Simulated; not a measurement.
# F2, r2SCAN: a self-consistent calculation at fixed positions

Program: an electronic-structure code (development build), plane waves with its own PAW datasets. The system is an isolated atom, molecule or cluster in a periodic box.

## Input

Lengths are in Å, energies in eV and positions fractional. Keys for the starting density, mixing and convergence are left out.

```yaml
crystal:
  lattice:
    - [8.783837, 0.0, 0.0]
    - [0.0, 8.783837, 0.0]
    - [0.0, 0.0, 8.783837]
  atoms:
    - { symbol: F, position: [0.5, 0.5, 0.443342057], spin: 1.0 }
    - { symbol: F, position: [0.5, 0.5, 0.556657943], spin: 1.0 }
kpoints:
  mp_grid: { grid: [1, 1, 1], shift: [0.0, 0.0, 0.0] }
magnetization:
  spin_polarized: true
scf:
  occupations: { method: fermi_dirac, width: 0.0235 }
hamiltonian:
  pseudopotentials: { kind: paw }
  xc: r2scan
basis:
  ecutwfc: 500
```

## Result

- Free energy: -1606.0064 eV per cell, -803.0032 eV per atom (its zero depends on the PAW datasets)
- Energy extrapolated to zero smearing: -1606.0064 eV per cell
- Valence electrons: 14
- k-points at the start of the run: 1
- Spin: collinear, with every site's spin moment under 0.01 μB

Electrons near each atom are the smooth valence density's integral over a sphere (radii in Å: F 0.96). The spheres may overlap, only waves up to 11 Å⁻¹ are summed, and the values aren't ionic charges.

| Atom | Electrons |
|---|---|
| F 1 | 8.36 |
| F 2 | 8.36 |

Long-wave Fourier components of the smooth valence density, as its integral over the cell times exp(-iG·r), in electrons:

| h k l | d, Å | Re | Im |
|---|---|---|---|
| 0 0 1 | 8.784 | -12.6 | 0.00 |
| 0 1 0 | 8.784 | -13.5 | 0.00 |
| 1 0 0 | 8.784 | -13.5 | 0.00 |
| 0 1 1 | 6.211 | 12.2 | 0.00 |
| 0 1 -1 | 6.211 | 12.2 | 0.00 |
| 1 0 1 | 6.211 | 12.2 | 0.00 |
| 1 0 -1 | 6.211 | 12.2 | 0.00 |
| 1 1 0 | 6.211 | 13.1 | 0.00 |
| 1 -1 0 | 6.211 | 13.1 | 0.00 |
| 1 1 1 | 5.071 | -11.8 | 0.00 |
| 1 1 -1 | 5.071 | -11.8 | 0.00 |
| 1 -1 1 | 5.071 | -11.8 | 0.00 |
| 1 -1 -1 | 5.071 | -11.8 | 0.00 |
| 0 0 2 | 4.392 | 9.11 | 0.00 |

This state isn't known to be the ground state.
